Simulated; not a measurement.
# F5Rb2KCr, PBE +U: a self-consistent calculation at fixed positions

Program: an electronic-structure code (development build), plane waves with its own PAW datasets. The cell is a crystal's, with a point defect. It was generated, and needn't be a real material.

## Input

Lengths are in Å, energies in eV and positions fractional. Keys for the starting density, mixing and convergence are left out.

```yaml
crystal:
  lattice:
    - [0.055069, 4.433373, 4.387529]
    - [4.362043, -0.011618, 4.454216]
    - [4.360514, 4.498531, -0.01009]
  atoms:
    - { symbol: F, position: [0.746216, 0.246577, 0.241316] }
    - { symbol: F, position: [0.215608, 0.784086, 0.213218] }
    - { symbol: F, position: [0.211779, 0.798419, 0.784594] }
    - { symbol: F, position: [0.78827, 0.214973, 0.805239] }
    - { symbol: F, position: [0.225424, 0.230989, 0.759916] }
    - { symbol: Rb, position: [0.255557, 0.274877, 0.24111] }
    - { symbol: Rb, position: [0.750766, 0.744579, 0.782689] }
    - { symbol: K, position: [0.536346, 0.475024, 0.469117] }
    - { symbol: Cr, position: [0.967702, 0.036764, 0.993253] }
kpoints:
  mp_grid: { grid: [4, 4, 4], shift: [0.5, 0.5, 0.0] }
magnetization:
  spin_polarized: true
scf:
  occupations: { method: fermi_dirac, width: 0.1234 }
hamiltonian:
  pseudopotentials: { kind: paw }
  xc: pbe
  hubbard:
    projectors: all-electron-ortho-atomic
    sites: [{ species: Cr, l: d, u_eff: 5.04 }]
basis:
  ecutwfc: 420
```

## Result

- Free energy: -15497.1888 eV per cell, -1721.9099 eV per atom (its zero depends on the PAW datasets)
- Energy extrapolated to zero smearing: -15497.1888 eV per cell
- Valence electrons: 76
- k-points at the start of the run: 32
- Spin: collinear
- Total spin moment of the cell: about 4.0 μB

Electrons near each atom are the smooth valence density's integral over a sphere (radii in Å: F 0.96, Rb 1.40, K 1.40, Cr 1.40). The spheres may overlap, only waves up to 11 Å⁻¹ are summed, and the values aren't ionic charges. The spin moments are the program's own, from other spheres that don't overlap.

| Atom | Electrons | Spin moment, μB |
|---|---|---|
| F 1 | 6.78 | 0.00 |
| F 2 | 6.70 | 0.00 |
| F 3 | 6.72 | 0.00 |
| F 4 | 6.88 | 0.03 |
| F 5 | 6.73 | 0.03 |
| Rb 6 | 7.45 | 0.01 |
| Rb 7 | 7.45 | 0.01 |
| K 8 | 8.14 | 0.00 |
| Cr 9 | 14.53 | 2.49 |

Eigenvalues of the Hubbard occupation matrices (spin up; spin down):

- Cr 9 3d: 0.21 0.87 0.98 0.99 0.99; 0.04 0.06 0.07 0.08 0.16

Long-wave Fourier components of the smooth valence density, as its integral over the cell times exp(-iG·r), in electrons:

| h k l | d, Å | Re | Im |
|---|---|---|---|
| 0 1 0 | 5.121 | 8.98 | -10.5 |
| 0 0 1 | 5.118 | 12.5 | 5.26 |
| 1 1 1 | 5.105 | 12.2 | -7.68 |
| 1 0 0 | 5.020 | 9.81 | -2.60 |
| 1 0 1 | 4.471 | 13.7 | 5.67 |
| 1 1 0 | 4.425 | 25.4 | -1.69 |
| 0 1 1 | 4.333 | 12.6 | 4.10 |
| 0 1 -1 | 3.173 | 19.1 | -4.92 |
| 1 1 2 | 3.131 | 8.77 | 4.03 |
| 2 1 1 | 3.118 | 19.4 | -0.78 |
| 1 2 1 | 3.116 | 18.5 | -2.56 |
| 1 -1 0 | 3.093 | 7.14 | -0.15 |
| 1 0 -1 | 3.076 | 17.6 | -3.06 |
| 1 0 2 | 2.705 | -3.81 | 8.16 |

This state isn't known to be the ground state.
